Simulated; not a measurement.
# F2GaLi, r2SCAN: a self-consistent calculation at fixed positions

Program: an electronic-structure code (development build), plane waves with its own PAW datasets. The cell is a known structure type with other elements put in, then strained and with its atoms displaced. It was generated, and needn't be a real material.

## Input

Lengths are in Å, energies in eV and positions fractional. Keys for the starting density, mixing and convergence are left out.

```yaml
crystal:
  lattice:
    - [3.022898, -0.014022, 0.0524]
    - [-1.523593, 2.591023, -0.011532]
    - [-1.428706, 0.896401, 4.916449]
  atoms:
    - { symbol: F, position: [0.241813, 0.753885, 0.742212] }
    - { symbol: F, position: [0.769861, 0.24094, 0.270155] }
    - { symbol: Ga, position: [0.49239, 0.488967, 0.503763] }
    - { symbol: Li, position: [0.02513, 0.013191, 0.013697] }
kpoints:
  mp_grid: { grid: [7, 7, 4], shift: [0.0, 0.5, 0.0] }
magnetization:
  spin_polarized: false
scf:
  occupations: { method: fermi_dirac, width: 0.1218 }
  lower_state_search: "off"
hamiltonian:
  pseudopotentials: { kind: paw }
  xc: r2scan
basis:
  ecutwfc: 500
```

## Result

- Free energy: -5614.4850 eV per cell, -1403.6213 eV per atom (its zero depends on the PAW datasets)
- Energy extrapolated to zero smearing: -5614.4738 eV per cell
- Valence electrons: 30
- k-points at the start of the run: 99
- Spin: not polarised

Electrons near each atom are the smooth valence density's integral over a sphere (radii in Å: F 0.96, Ga 1.40, Li 1.40). The spheres may overlap, only waves up to 11 Å⁻¹ are summed, and the values aren't ionic charges.

| Atom | Electrons |
|---|---|
| F 1 | 6.82 |
| F 2 | 6.83 |
| Ga 3 | 12.50 |
| Li 4 | 2.95 |

Long-wave Fourier components of the smooth valence density, as its integral over the cell times exp(-iG·r), in electrons:

| h k l | d, Å | Re | Im |
|---|---|---|---|
| 0 0 1 | 4.935 | -9.92 | 0.11 |
| 1 0 0 | 2.574 | -5.80 | -0.69 |
| 1 -1 -1 | 2.568 | -7.10 | 0.02 |
| 0 1 0 | 2.540 | -6.22 | -0.69 |
| 1 -1 0 | 2.489 | 0.18 | 0.21 |
| 0 0 2 | 2.468 | 0.23 | 0.07 |
| 0 1 1 | 2.448 | 0.09 | 0.29 |
| 1 0 -1 | 2.424 | 0.10 | 0.42 |
| 1 0 1 | 2.163 | 17.5 | -0.85 |
| 1 -1 -2 | 2.114 | 17.3 | 0.54 |
| 0 1 -1 | 2.107 | 17.2 | 1.13 |
| 1 -1 1 | 1.986 | -3.82 | -0.08 |
| 0 1 2 | 1.958 | -4.43 | -0.59 |
| 1 0 -2 | 1.919 | -4.64 | -0.59 |

This state isn't known to be the ground state.
